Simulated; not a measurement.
# Hg7Mo6, PBE: a self-consistent calculation at fixed positions

Program: an electronic-structure code (development build), plane waves with its own PAW datasets. The cell is a known structure type with other elements put in, then strained and with its atoms displaced. It was generated, and needn't be a real material.

## Input

Lengths are in Å, energies in eV and positions fractional. Keys for the starting density, mixing and convergence are left out.

```yaml
crystal:
  lattice:
    - [2.824879, 4.820698, -0.014351]
    - [-2.898207, 4.863033, 0.018162]
    - [-0.033852, -3.223965, 10.111609]
  atoms:
    - { symbol: Hg, position: [0.093166, 0.103638, 0.761773] }
    - { symbol: Hg, position: [0.550797, 0.064634, 0.760732] }
    - { symbol: Hg, position: [0.070798, 0.598469, 0.780524] }
    - { symbol: Hg, position: [0.451608, 0.899291, 0.228108] }
    - { symbol: Hg, position: [0.904914, 0.960048, 0.248205] }
    - { symbol: Hg, position: [0.884718, 0.390881, 0.213291] }
    - { symbol: Mo, position: [0.207306, 0.159426, 0.488914] }
    - { symbol: Mo, position: [0.872272, 0.835192, 0.517337] }
    - { symbol: Hg, position: [0.020229, 0.981945, 0.997807] }
    - { symbol: Mo, position: [0.46087, 0.452494, 0.363107] }
    - { symbol: Mo, position: [0.515957, 0.55439, 0.648292] }
    - { symbol: Mo, position: [0.372026, 0.358278, 0.050198] }
    - { symbol: Mo, position: [0.644849, 0.652355, 0.970862] }
kpoints:
  mp_grid: { grid: [4, 4, 2], shift: [0.5, 0.5, 0.0] }
magnetization:
  spin_polarized: false
scf:
  occupations: { method: gaussian, width: 0.0105 }
  lower_state_search: "off"
hamiltonian:
  pseudopotentials: { kind: paw }
  xc: pbe
basis:
  ecutwfc: 420
```

## Result

- Free energy: -126414.4683 eV per cell, -9724.1899 eV per atom (its zero depends on the PAW datasets)
- Energy extrapolated to zero smearing: -126414.4681 eV per cell
- Valence electrons: 224
- k-points at the start of the run: 16
- Spin: not polarised

Electrons near each atom are the smooth valence density's integral over a sphere (radii in Å: Hg 1.40, Mo 1.40). The spheres may overlap, only waves up to 11 Å⁻¹ are summed, and the values aren't ionic charges.

| Atom | Electrons |
|---|---|
| Hg 1 | 18.80 |
| Hg 2 | 18.78 |
| Hg 3 | 18.72 |
| Hg 4 | 18.73 |
| Hg 5 | 18.79 |
| Hg 6 | 18.80 |
| Mo 7 | 12.09 |
| Mo 8 | 12.07 |
| Hg 9 | 18.67 |
| Mo 10 | 12.14 |
| Mo 11 | 12.17 |
| Mo 12 | 12.13 |
| Mo 13 | 12.14 |

Long-wave Fourier components of the smooth valence density, as its integral over the cell times exp(-iG·r), in electrons:

| h k l | d, Å | Re | Im |
|---|---|---|---|
| 0 0 1 | 10.112 | 15.3 | -0.08 |
| 0 0 2 | 5.056 | -43.1 | -4.03 |
| 0 1 0 | 4.902 | 25.2 | -0.58 |
| 1 0 0 | 4.825 | 14.2 | -1.36 |
| 1 1 -1 | 4.780 | 20.9 | 5.71 |
| 0 1 -1 | 4.699 | 4.31 | 2.58 |
| 1 0 -1 | 4.671 | -8.15 | -0.95 |
| 1 1 0 | 4.613 | 4.44 | -3.76 |
| 0 1 1 | 4.170 | 3.26 | 1.22 |
| 1 0 1 | 4.095 | 25.0 | 6.28 |
| 1 1 -2 | 4.080 | 23.6 | 7.83 |
| 1 0 -2 | 3.827 | -7.95 | -10.8 |
| 0 1 -2 | 3.821 | -9.75 | 3.67 |
| 1 1 1 | 3.786 | -7.40 | -16.7 |

This state isn't known to be the ground state.
